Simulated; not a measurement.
# Nb2C2, PBE: a self-consistent calculation at fixed positions

Program: an electronic-structure code (development build), plane waves with its own PAW datasets. The cell is strained, with displaced atoms. It was generated, and needn't be a real material.

## Input

Lengths are in Å, energies in eV and positions fractional. Keys for the starting density, mixing and convergence are left out.

```yaml
crystal:
  lattice:
    - [-2.301623, 4.416337, 2.299718]
    - [2.205638, -0.001773, 2.207279]
    - [2.240287, 2.195711, -0.036421]
  atoms:
    - { symbol: Nb, position: [0.994324, 0.922616, 0.013043] }
    - { symbol: Nb, position: [0.464895, 0.46685, 0.032891] }
    - { symbol: C, position: [0.245666, 0.745776, 0.534451] }
    - { symbol: C, position: [0.722764, 0.118134, 0.599079] }
kpoints:
  mp_grid: { grid: [4, 7, 7], shift: [0.0, 0.0, 0.0] }
magnetization:
  spin_polarized: false
scf:
  occupations: { method: fermi_dirac }
  lower_state_search: "off"
hamiltonian:
  pseudopotentials: { kind: paw }
  xc: pbe
basis:
  ecutwfc: 420
```

## Result

- Free energy: -9607.8018 eV per cell, -2401.9505 eV per atom (its zero depends on the PAW datasets)
- Energy extrapolated to zero smearing: -9607.7835 eV per cell
- Valence electrons: 34
- k-points at the start of the run: 99
- Spin: not polarised

Electrons near each atom are the smooth valence density's integral over a sphere (radii in Å: Nb 1.40, C 1.06). The spheres may overlap, only waves up to 11 Å⁻¹ are summed, and the values aren't ionic charges.

| Atom | Electrons |
|---|---|
| Nb 1 | 11.74 |
| Nb 2 | 11.92 |
| C 3 | 4.16 |
| C 4 | 3.96 |

Long-wave Fourier components of the smooth valence density, as its integral over the cell times exp(-iG·r), in electrons:

| h k l | d, Å | Re | Im |
|---|---|---|---|
| 1 0 0 | 5.235 | -0.24 | -1.93 |
| 0 1 0 | 2.677 | 0.97 | 2.29 |
| 0 1 1 | 2.674 | -1.34 | 2.33 |
| 1 0 1 | 2.667 | -0.56 | -0.17 |
| 2 0 0 | 2.618 | 6.91 | 2.05 |
| 0 0 1 | 2.599 | 7.61 | 0.03 |
| 1 -1 0 | 2.548 | 6.97 | -1.11 |
| 1 1 1 | 2.545 | 6.61 | 3.20 |
| 1 1 0 | 2.247 | 10.6 | 5.60 |
| 1 -1 -1 | 2.246 | 11.8 | -0.35 |
| 2 0 1 | 2.202 | 11.6 | 0.29 |
| 1 0 -1 | 2.093 | 1.00 | -0.81 |
| 2 -1 0 | 2.034 | -0.91 | -2.26 |
| 2 1 1 | 2.033 | 0.83 | 0.33 |

This state isn't known to be the ground state.
